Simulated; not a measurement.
# SbCs, a composed functional: a self-consistent calculation at fixed positions

Program: an electronic-structure code (development build), plane waves with its own PAW datasets. The cell is a known structure type with other elements put in, at an estimated volume. It was generated, and needn't be a real material.

## Input

Lengths are in Å, energies in eV and positions fractional. Keys for the starting density, mixing and convergence are left out.

```yaml
crystal:
  lattice:
    - [0.0, 3.346233, 3.346233]
    - [3.346233, 0.0, 3.346233]
    - [3.346233, 3.346233, 0.0]
  atoms:
    - { symbol: Sb, position: [0.5, 0.5, 0.5] }
    - { symbol: Cs, position: [0.0, 0.0, 0.0] }
kpoints:
  mp_grid: { grid: [3, 3, 3], shift: [0, 0, 0] }
magnetization:
  spin_polarized: false
scf:
  occupations: { method: cold, width: 0.0255 }
hamiltonian:
  pseudopotentials: { kind: paw }
  xc:
    exchange: pbe
    correlation: pbe
    exx: { coeff: 0.347, omega: 0.18 }
basis:
  ecutwfc: 420
```

## Result

The hybrid ran on the mesh above. Its free energy and density were then corrected to a 5×5×5 mesh, by adding the change that a PBE run showed between the two meshes.

- Free energy: -12165.8398 eV per cell, -6082.9199 eV per atom (its zero depends on the PAW datasets)
- Valence electrons: 24
- k-points at the start of the run: 4
- Spin: not polarised

Electrons near each atom are the smooth valence density's integral over a sphere (radii in Å: Sb 1.40, Cs 1.40). The spheres may overlap, only waves up to 11 Å⁻¹ are summed, and the values aren't ionic charges.

| Atom | Electrons |
|---|---|
| Sb 1 | 13.05 |
| Cs 2 | 6.76 |

Long-wave Fourier components of the smooth valence density, as its integral over the cell times exp(-iG·r), in electrons:

| h k l | d, Å | Re | Im |
|---|---|---|---|
| 0 0 1 | 3.864 | -6.16 | 0.00 |
| 0 1 0 | 3.864 | -6.16 | 0.00 |
| 1 0 0 | 3.864 | -6.16 | 0.00 |
| 1 1 1 | 3.864 | -6.16 | 0.00 |
| 0 1 1 | 3.346 | 13.3 | 0.00 |
| 1 0 1 | 3.346 | 13.3 | 0.00 |
| 1 1 0 | 3.346 | 13.3 | 0.00 |
| 0 1 -1 | 2.366 | 8.55 | 0.00 |
| 1 0 -1 | 2.366 | 8.55 | 0.00 |
| 1 1 2 | 2.366 | 8.55 | 0.00 |
| 1 2 1 | 2.366 | 8.55 | 0.00 |
| 1 -1 0 | 2.366 | 8.55 | 0.00 |
| 2 1 1 | 2.366 | 8.55 | 0.00 |
| 1 1 -1 | 2.018 | -5.24 | 0.00 |

This state isn't known to be the ground state.
